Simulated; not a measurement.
# Ce12Ru4, r2SCAN: a self-consistent calculation at fixed positions

Program: an electronic-structure code (development build), plane waves with its own PAW datasets. The cell matches entry 1527906 of the Crystallography Open Database, at 1.000 times its volume per atom.

## Input

Lengths are in Å, energies in eV and positions fractional. Keys for the starting density, mixing and convergence are left out.

```yaml
crystal:
  lattice:
    - [7.242, 0.0, 0.0]
    - [0.0, 9.863, 0.0]
    - [0.0, 0.0, 6.419]
  atoms:
    - { symbol: Ce, position: [0.1728, 0.0651, 0.6683] }
    - { symbol: Ce, position: [0.3272, 0.9349, 0.1683] }
    - { symbol: Ce, position: [0.6728, 0.4349, 0.8317] }
    - { symbol: Ce, position: [0.8272, 0.5651, 0.3317] }
    - { symbol: Ce, position: [0.8272, 0.9349, 0.3317] }
    - { symbol: Ce, position: [0.6728, 0.0651, 0.8317] }
    - { symbol: Ce, position: [0.3272, 0.5651, 0.1683] }
    - { symbol: Ce, position: [0.1728, 0.4349, 0.6683] }
    - { symbol: Ce, position: [0.0468, 0.25, 0.148] }
    - { symbol: Ce, position: [0.4532, 0.75, 0.648] }
    - { symbol: Ce, position: [0.5468, 0.25, 0.352] }
    - { symbol: Ce, position: [0.9532, 0.75, 0.852] }
    - { symbol: Ru, position: [0.3696, 0.25, 0.9668] }
    - { symbol: Ru, position: [0.1304, 0.75, 0.4668] }
    - { symbol: Ru, position: [0.8696, 0.25, 0.5332] }
    - { symbol: Ru, position: [0.6304, 0.75, 0.0332] }
kpoints:
  mp_grid: { grid: [3, 2, 3], shift: [0.0, 0.0, 0.5] }
magnetization:
  spin_polarized: false
scf:
  occupations: { method: fermi_dirac }
  lower_state_search: standard
hamiltonian:
  pseudopotentials: { kind: paw }
  xc: r2scan
basis:
  ecutwfc: 500
```

## Result

- Free energy: -102641.5822 eV per cell, -6415.0989 eV per atom (its zero depends on the PAW datasets)
- Energy extrapolated to zero smearing: -102640.6211 eV per cell
- Valence electrons: 208
- k-points at the start of the run: 8
- Spin: not polarised

Electrons near each atom are the smooth valence density's integral over a sphere (radii in Å: Ce 1.40, Ru 1.40). The spheres may overlap, only waves up to 11 Å⁻¹ are summed, and the values aren't ionic charges.

| Atom | Electrons |
|---|---|
| Ce 1 | 9.35 |
| Ce 2 | 9.35 |
| Ce 3 | 9.35 |
| Ce 4 | 9.35 |
| Ce 5 | 9.35 |
| Ce 6 | 9.35 |
| Ce 7 | 9.35 |
| Ce 8 | 9.35 |
| Ce 9 | 9.47 |
| Ce 10 | 9.47 |
| Ce 11 | 9.47 |
| Ce 12 | 9.47 |
| Ru 13 | 15.30 |
| Ru 14 | 15.30 |
| Ru 15 | 15.30 |
| Ru 16 | 15.30 |

Long-wave Fourier components of the smooth valence density, as its integral over the cell times exp(-iG·r), in electrons:

| h k l | d, Å | Re | Im |
|---|---|---|---|
| 0 1 1 | 5.380 | 7.44 | 0.00 |
| 0 1 -1 | 5.380 | -7.44 | 0.00 |
| 0 2 0 | 4.931 | -41.0 | 0.00 |
| 1 0 1 | 4.804 | -31.4 | 0.00 |
| 1 0 -1 | 4.804 | -31.4 | 0.00 |
| 1 1 1 | 4.319 | -30.9 | 0.00 |
| 1 1 -1 | 4.319 | -30.9 | 0.00 |
| 1 -1 1 | 4.319 | 30.9 | 0.00 |
| 1 -1 -1 | 4.319 | 30.9 | 0.00 |
| 2 0 0 | 3.621 | -10.1 | 0.00 |
| 1 2 1 | 3.441 | 9.38 | 0.00 |
| 1 2 -1 | 3.441 | 9.38 | 0.00 |
| 1 -2 1 | 3.441 | 9.38 | 0.00 |
| 1 -2 -1 | 3.441 | 9.38 | 0.00 |

This state isn't known to be the ground state.
